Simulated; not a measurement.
# P3Ag3Ca3, a composed functional: a self-consistent calculation at fixed positions

Program: an electronic-structure code (development build), plane waves with its own PAW datasets. The cell is strained, with displaced atoms. It was generated, and needn't be a real material.

## Input

Lengths are in Å, energies in eV and positions fractional. Keys for the starting density, mixing and convergence are left out.

```yaml
crystal:
  lattice:
    - [6.792833, 0.157933, 0.145788]
    - [-3.259642, 6.008771, -0.134933]
    - [0.086376, -0.042443, 4.23107]
  atoms:
    - { symbol: P, position: [0.307306, 0.646237, 0.004911] }
    - { symbol: P, position: [0.667508, 0.366983, 0.018709] }
    - { symbol: Ag, position: [0.274025, 0.0313, 0.007503] }
    - { symbol: Ag, position: [0.774001, 0.785336, 0.015608] }
    - { symbol: Ag, position: [0.962425, 0.217234, 0.001105] }
    - { symbol: Ca, position: [0.587742, 0.998241, 0.539367] }
    - { symbol: Ca, position: [0.467749, 0.451347, 0.513673] }
    - { symbol: Ca, position: [0.009322, 0.577101, 0.541673] }
    - { symbol: P, position: [0.021693, 0.028366, 0.461341] }
kpoints:
  mp_grid: { grid: [2, 2, 3], shift: [0, 0, 0] }
magnetization:
  spin_polarized: false
scf:
  occupations: { method: fermi_dirac }
hamiltonian:
  pseudopotentials: { kind: paw }
  xc:
    exchange: pbe
    correlation: pbe
    exx: { coeff: 0.272, omega: 0.19 }
basis:
  ecutwfc: 420
```

## Result

The hybrid ran on the mesh above. Its free energy and density were then corrected to a 3×3×4 mesh, by adding the change that a PBE run showed between the two meshes.

- Free energy: -30510.1336 eV per cell, -3390.0148 eV per atom (its zero depends on the PAW datasets)
- Valence electrons: 102
- k-points at the start of the run: 8
- Spin: not polarised

Electrons near each atom are the smooth valence density's integral over a sphere (radii in Å: P 1.39, Ag 1.40, Ca 1.40). The spheres may overlap, only waves up to 11 Å⁻¹ are summed, and the values aren't ionic charges.

| Atom | Electrons |
|---|---|
| P 1 | 4.52 |
| P 2 | 4.66 |
| Ag 3 | 18.17 |
| Ag 4 | 18.21 |
| Ag 5 | 18.25 |
| Ca 6 | 8.47 |
| Ca 7 | 8.56 |
| Ca 8 | 8.50 |
| P 9 | 4.60 |

Long-wave Fourier components of the smooth valence density, as the integral over the cell of the density times exp(-iG·r), in electrons:

| h k l | d, Å | Re | Im |
|---|---|---|---|
| 0 1 0 | 6.082 | 15.7 | -2.41 |
| 1 0 0 | 6.045 | 10.2 | 5.34 |
| 1 -1 0 | 5.811 | 11.4 | 1.13 |
| 0 0 1 | 4.228 | 28.2 | 0.67 |
| 1 1 0 | 3.554 | -9.86 | -11.7 |
| 1 0 1 | 3.509 | 14.6 | 0.96 |
| 0 1 -1 | 3.507 | 19.2 | -1.55 |
| 1 -1 1 | 3.497 | 13.3 | -3.52 |
| 0 1 1 | 3.437 | 19.6 | -4.94 |
| 1 0 -1 | 3.421 | 14.0 | 2.57 |
| 1 -2 0 | 3.411 | -6.54 | -12.1 |
| 2 -1 0 | 3.392 | -18.5 | 20.7 |
| 1 -1 -1 | 3.345 | 14.6 | 4.56 |
| 0 2 0 | 3.041 | 3.09 | -6.36 |

This state isn't known to be the ground state.
